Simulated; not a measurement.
# Bi2K2Au12, PBE: a self-consistent calculation at fixed positions

Program: an electronic-structure code (development build), plane waves with its own PAW datasets. The cell is a known structure type with other elements put in, then strained and with its atoms displaced. It was generated, and needn't be a real material.

## Input

Lengths are in Å, energies in eV and positions fractional. Keys for the starting density, mixing and convergence are left out.

```yaml
crystal:
  lattice:
    - [5.779855, -0.01193, 0.017295]
    - [-0.01193, 5.722, 0.007504]
    - [0.033187, 0.014398, 11.186026]
  atoms:
    - { symbol: Bi, position: [0.980773, 0.01592, 0.247532] }
    - { symbol: Bi, position: [0.002414, 0.015344, 0.73429] }
    - { symbol: K, position: [0.48736, 0.491469, 0.016404] }
    - { symbol: K, position: [0.47789, 0.509043, 0.502783] }
    - { symbol: Au, position: [0.305966, 0.731889, 0.25487] }
    - { symbol: Au, position: [0.712563, 0.714549, 0.742178] }
    - { symbol: Au, position: [0.697988, 0.300723, 0.245729] }
    - { symbol: Au, position: [0.286149, 0.294608, 0.763976] }
    - { symbol: Au, position: [0.273257, 0.129609, 0.116429] }
    - { symbol: Au, position: [0.131725, 0.7388, 0.89368] }
    - { symbol: Au, position: [0.723221, 0.840571, 0.103864] }
    - { symbol: Au, position: [0.86276, 0.285623, 0.888102] }
    - { symbol: Au, position: [0.705337, 0.121078, 0.61758] }
    - { symbol: Au, position: [0.868807, 0.716255, 0.391005] }
    - { symbol: Au, position: [0.278433, 0.879744, 0.607765] }
    - { symbol: Au, position: [0.122724, 0.279792, 0.392649] }
kpoints:
  mp_grid: { grid: [3, 3, 2], shift: [0.5, 0.0, 0.0] }
magnetization:
  spin_polarized: false
scf:
  occupations: { method: fermi_dirac }
  lower_state_search: "off"
hamiltonian:
  pseudopotentials: { kind: paw }
  xc: pbe
basis:
  ecutwfc: 420
```

## Result

- Free energy: -185640.6216 eV per cell, -11602.5388 eV per atom (its zero depends on the PAW datasets)
- Energy extrapolated to zero smearing: -185640.5202 eV per cell
- Valence electrons: 276
- k-points at the start of the run: 10
- Spin: not polarised

Electrons near each atom are the smooth valence density's integral over a sphere (radii in Å: Bi 1.40, K 1.40, Au 1.40). The spheres may overlap, only waves up to 11 Å⁻¹ are summed, and the values aren't ionic charges.

| Atom | Electrons |
|---|---|
| Bi 1 | 13.96 |
| Bi 2 | 14.15 |
| K 3 | 8.14 |
| K 4 | 8.08 |
| Au 5 | 17.88 |
| Au 6 | 17.94 |
| Au 7 | 18.00 |
| Au 8 | 18.01 |
| Au 9 | 18.03 |
| Au 10 | 17.84 |
| Au 11 | 17.92 |
| Au 12 | 17.89 |
| Au 13 | 18.13 |
| Au 14 | 17.91 |
| Au 15 | 18.09 |
| Au 16 | 17.96 |

Long-wave Fourier components of the smooth valence density, as its integral over the cell times exp(-iG·r), in electrons:

| h k l | d, Å | Re | Im |
|---|---|---|---|
| 0 0 1 | 11.186 | -0.35 | -0.26 |
| 1 0 0 | 5.780 | 23.5 | 0.36 |
| 0 1 0 | 5.722 | 27.1 | 0.75 |
| 0 0 2 | 5.593 | -50.1 | -3.33 |
| 1 0 1 | 5.147 | -0.31 | 2.26 |
| 1 0 -1 | 5.122 | -0.48 | -1.29 |
| 0 1 1 | 5.100 | -0.92 | 1.72 |
| 0 1 -1 | 5.089 | -4.05 | -4.18 |
| 1 -1 0 | 4.075 | 24.7 | -1.73 |
| 1 1 0 | 4.058 | 19.3 | -6.22 |
| 1 0 2 | 4.031 | -6.24 | 45.0 |
| 1 0 -2 | 4.007 | -13.6 | -50.8 |
| 0 1 2 | 4.005 | -11.8 | -43.3 |
| 0 1 -2 | 3.994 | -17.4 | 53.2 |

This state isn't known to be the ground state.
